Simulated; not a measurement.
# Lu4Cs3O9, r2SCAN: a self-consistent calculation at fixed positions

Program: an electronic-structure code (development build), plane waves with its own PAW datasets. The cell is a known structure type with other elements put in, at an estimated volume. It was generated, and needn't be a real material.

## Input

Lengths are in Å, energies in eV and positions fractional. Keys for the starting density, mixing and convergence are left out.

```yaml
crystal:
  lattice:
    - [3.08263, 5.339268, 0.0]
    - [-3.08263, 5.339268, 0.0]
    - [0.0, -3.559512, 8.436079]
  atoms:
    - { symbol: Lu, position: [0.4373, 0.4373, 0.3119] }
    - { symbol: Cs, position: [0.0, 0.0, 0.0] }
    - { symbol: Lu, position: [0.868, 0.868, 0.604] }
    - { symbol: Cs, position: [0.1747, 0.1747, 0.5241] }
    - { symbol: Lu, position: [0.7331, 0.7331, 0.1993] }
    - { symbol: Lu, position: [0.3178, 0.3178, 0.9534] }
    - { symbol: Cs, position: [0.5868, 0.5868, 0.7604] }
    - { symbol: O, position: [0.146, 0.032, 0.771] }
    - { symbol: O, position: [0.593, 0.146, 0.771] }
    - { symbol: O, position: [0.032, 0.593, 0.771] }
    - { symbol: O, position: [0.112, 0.592, 0.417] }
    - { symbol: O, position: [0.713, 0.112, 0.417] }
    - { symbol: O, position: [0.592, 0.713, 0.417] }
    - { symbol: O, position: [0.056, 0.476, 0.108] }
    - { symbol: O, position: [0.576, 0.056, 0.108] }
    - { symbol: O, position: [0.476, 0.576, 0.108] }
kpoints:
  mp_grid: { grid: [4, 4, 2], shift: [0.5, 0.5, 0.0] }
magnetization:
  spin_polarized: false
scf:
  occupations: { method: fermi_dirac }
  lower_state_search: "off"
hamiltonian:
  pseudopotentials: { kind: paw }
  xc: r2scan
basis:
  ecutwfc: 500
```

## Result

- Free energy: -81165.9670 eV per cell, -5072.8729 eV per atom (its zero depends on the PAW datasets)
- Energy extrapolated to zero smearing: -81165.6706 eV per cell
- Valence electrons: 181
- k-points at the start of the run: 16
- Spin: not polarised

Electrons near each atom are the smooth valence density's integral over a sphere (radii in Å: Lu 1.40, Cs 1.40, O 0.95). The spheres may overlap, only waves up to 11 Å⁻¹ are summed, and the values aren't ionic charges.

| Atom | Electrons |
|---|---|
| Lu 1 | 23.07 |
| Cs 2 | 6.78 |
| Lu 3 | 22.92 |
| Cs 4 | 6.75 |
| Lu 5 | 23.24 |
| Lu 6 | 23.09 |
| Cs 7 | 6.76 |
| O 8 | 5.58 |
| O 9 | 5.58 |
| O 10 | 5.58 |
| O 11 | 5.64 |
| O 12 | 5.64 |
| O 13 | 5.64 |
| O 14 | 5.73 |
| O 15 | 5.73 |
| O 16 | 5.73 |

Long-wave Fourier components of the smooth valence density, as its integral over the cell times exp(-iG·r), in electrons:

| h k l | d, Å | Re | Im |
|---|---|---|---|
| 0 0 1 | 8.436 | 3.64 | -16.5 |
| 0 1 0 | 5.224 | -15.6 | 9.33 |
| 1 0 0 | 5.224 | -15.6 | 9.33 |
| 1 1 -1 | 5.224 | -15.6 | -9.33 |
| 0 1 -1 | 4.919 | -23.2 | -50.5 |
| 1 0 -1 | 4.919 | -23.2 | -50.5 |
| 1 1 0 | 4.919 | -23.2 | 50.5 |
| 0 0 2 | 4.218 | -7.57 | -4.67 |
| 0 1 1 | 4.080 | -1.07 | 8.93 |
| 1 0 1 | 4.080 | -1.07 | 8.93 |
| 1 1 -2 | 4.080 | -1.07 | -8.93 |
| 0 1 -2 | 3.673 | -19.5 | 2.35 |
| 1 0 -2 | 3.673 | -19.5 | 2.35 |
| 1 1 1 | 3.673 | -19.5 | -2.35 |

This state isn't known to be the ground state.
